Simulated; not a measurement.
# Bi4Se8Te2Sb4As2, a composed functional: a self-consistent calculation at fixed positions

Program: an electronic-structure code (development build), plane waves with its own PAW datasets. The cell is a stack of two films. It was generated, and needn't be a real material.

## Input

Lengths are in Å, energies in eV and positions fractional. Keys for the starting density, mixing and convergence are left out.

```yaml
crystal:
  lattice:
    - [6.588257, -0.133419, 0.087802]
    - [-0.010403, -10.838719, 0.004237]
    - [0.116618, -0.005879, 8.786034]
  atoms:
    - { symbol: Bi, position: [0.418048, 0.335067, 0.170386] }
    - { symbol: Bi, position: [0.914093, 0.311497, 0.383343] }
    - { symbol: Bi, position: [0.048716, 0.986105, 0.057829] }
    - { symbol: Bi, position: [0.553454, 0.939731, 0.312666] }
    - { symbol: Se, position: [0.336094, 0.80598, 0.048862] }
    - { symbol: Se, position: [0.863945, 0.769938, 0.245377] }
    - { symbol: Se, position: [0.110899, 0.546333, 0.213061] }
    - { symbol: Se, position: [0.560676, 0.468542, 0.472973] }
    - { symbol: Te, position: [0.733496, 0.164553, 0.127107] }
    - { symbol: Te, position: [0.236496, 0.137859, 0.333115] }
    - { symbol: Sb, position: [0.218322, 0.537301, 0.662023] }
    - { symbol: Sb, position: [0.700534, 0.168541, 0.707569] }
    - { symbol: Sb, position: [0.70988, 0.735643, 0.573956] }
    - { symbol: Sb, position: [0.193501, 0.942388, 0.747504] }
    - { symbol: As, position: [0.116342, 0.365187, 0.851977] }
    - { symbol: As, position: [0.513038, 0.327046, 0.923755] }
    - { symbol: Se, position: [0.581584, 0.571543, 0.73625] }
    - { symbol: Se, position: [0.357318, 0.13146, 0.590856] }
    - { symbol: Se, position: [0.063372, 0.729979, 0.923575] }
    - { symbol: Se, position: [0.548509, 0.916673, 0.837638] }
kpoints:
  mp_grid: { grid: [3, 2, 2], shift: [0.5, 0.5, 0.5] }
magnetization:
  spin_polarized: false
scf:
  occupations: { method: fermi_dirac }
  lower_state_search: "off"
hamiltonian:
  pseudopotentials: { kind: paw }
  xc: { exchange: pbe, correlation: lda }
basis:
  ecutwfc: 420
```

## Result

- Free energy: -144062.8907 eV per cell, -7203.1445 eV per atom (its zero depends on the PAW datasets)
- Energy extrapolated to zero smearing: -144062.6920 eV per cell
- Valence electrons: 310
- k-points at the start of the run: 6
- Spin: not polarised

Electrons near each atom are the smooth valence density's integral over a sphere (radii in Å: Bi 1.40, Se 1.40, Te 1.40, Sb 1.40, As 1.40). The spheres may overlap, only waves up to 11 Å⁻¹ are summed, and the values aren't ionic charges.

| Atom | Electrons |
|---|---|
| Bi 1 | 13.13 |
| Bi 2 | 12.76 |
| Bi 3 | 12.88 |
| Bi 4 | 12.78 |
| Se 5 | 15.09 |
| Se 6 | 14.88 |
| Se 7 | 14.77 |
| Se 8 | 14.94 |
| Te 9 | 14.25 |
| Te 10 | 14.35 |
| Sb 11 | 13.07 |
| Sb 12 | 13.02 |
| Sb 13 | 13.03 |
| Sb 14 | 13.13 |
| As 15 | 13.85 |
| As 16 | 14.30 |
| Se 17 | 15.16 |
| Se 18 | 15.23 |
| Se 19 | 15.02 |
| Se 20 | 15.00 |

Long-wave Fourier components of the smooth valence density, as its integral over the cell times exp(-iG·r), in electrons:

| h k l | d, Å | Re | Im |
|---|---|---|---|
| 0 1 0 | 10.837 | 6.32 | -7.21 |
| 0 0 1 | 8.784 | 15.1 | 7.06 |
| 0 1 1 | 6.825 | 6.48 | 7.16 |
| 0 1 -1 | 6.822 | 27.0 | 22.7 |
| 1 0 0 | 6.587 | -26.3 | -18.2 |
| 1 1 0 | 5.677 | -8.07 | 20.0 |
| 1 -1 0 | 5.581 | -2.10 | -17.2 |
| 0 2 0 | 5.418 | -8.17 | 11.8 |
| 1 0 1 | 5.338 | 27.1 | -45.8 |
| 1 0 -1 | 5.204 | 10.9 | 5.62 |
| 1 1 1 | 4.819 | 43.7 | 44.0 |
| 1 -1 1 | 4.759 | -29.6 | -1.19 |
| 1 1 -1 | 4.718 | 17.6 | 20.1 |
| 1 -1 -1 | 4.664 | -28.2 | -0.39 |

This state isn't known to be the ground state.
